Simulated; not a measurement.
# F6In2, a composed functional: a self-consistent calculation at fixed positions

Program: an electronic-structure code (development build), plane waves with its own PAW datasets. The cell is strained, with displaced atoms. It was generated, and needn't be a real material.

## Input

Lengths are in Å, energies in eV and positions fractional. Keys for the starting density, mixing and convergence are left out.

```yaml
crystal:
  lattice:
    - [1.416889, -4.480138, 0.012592]
    - [0.015517, 2.485119, -4.012253]
    - [6.267676, 4.493347, -0.034387]
  atoms:
    - { symbol: F, position: [0.816999, 0.748917, 0.745963] }
    - { symbol: F, position: [0.24193, 0.340069, 0.763974] }
    - { symbol: F, position: [0.682639, 0.162064, 0.769176] }
    - { symbol: F, position: [0.13199, 0.246644, 0.24382] }
    - { symbol: F, position: [0.76742, 0.647381, 0.263166] }
    - { symbol: F, position: [0.333665, 0.870001, 0.236304] }
    - { symbol: In, position: [0.98415, 0.971278, 0.992422] }
    - { symbol: In, position: [0.499272, 0.510662, 0.471495] }
kpoints:
  mp_grid: { grid: [5, 5, 3], shift: [0.5, 0.0, 0.0] }
magnetization:
  spin_polarized: false
scf:
  occupations: { method: fermi_dirac }
  lower_state_search: "off"
hamiltonian:
  pseudopotentials: { kind: paw }
  xc: { exchange: pbe, correlation: lda }
basis:
  ecutwfc: 420
```

## Result

- Free energy: -16211.5521 eV per cell, -2026.4440 eV per atom (its zero depends on the PAW datasets)
- Energy extrapolated to zero smearing: -16211.5319 eV per cell
- Valence electrons: 68
- k-points at the start of the run: 38
- Spin: not polarised

Electrons near each atom are the smooth valence density's integral over a sphere (radii in Å: F 0.96, In 1.40). The spheres may overlap, only waves up to 11 Å⁻¹ are summed, and the values aren't ionic charges.

| Atom | Electrons |
|---|---|
| F 1 | 6.65 |
| F 2 | 6.63 |
| F 3 | 6.65 |
| F 4 | 6.66 |
| F 5 | 6.69 |
| F 6 | 6.67 |
| In 7 | 11.09 |
| In 8 | 10.99 |

Long-wave Fourier components of the smooth valence density, as its integral over the cell times exp(-iG·r), in electrons:

| h k l | d, Å | Re | Im |
|---|---|---|---|
| 0 0 1 | 7.196 | 1.73 | -1.44 |
| 1 -1 -1 | 4.017 | 2.13 | -0.74 |
| 0 1 0 | 4.003 | 0.42 | 1.14 |
| 1 0 0 | 3.989 | 2.01 | 2.17 |
| 0 1 1 | 3.822 | 25.3 | 0.71 |
| 1 -1 0 | 3.809 | 24.9 | 0.19 |
| 1 0 -1 | 3.802 | 25.5 | -0.80 |
| 0 0 2 | 3.598 | -19.6 | 5.46 |
| 1 -1 -2 | 3.267 | 8.32 | -4.40 |
| 0 1 -1 | 3.245 | 9.28 | -1.62 |
| 1 0 1 | 3.242 | 6.84 | 0.20 |
| 0 1 2 | 2.973 | 1.38 | -0.35 |
| 1 0 -2 | 2.960 | 0.60 | 1.79 |
| 1 -1 1 | 2.956 | -3.76 | -0.06 |

This state isn't known to be the ground state.
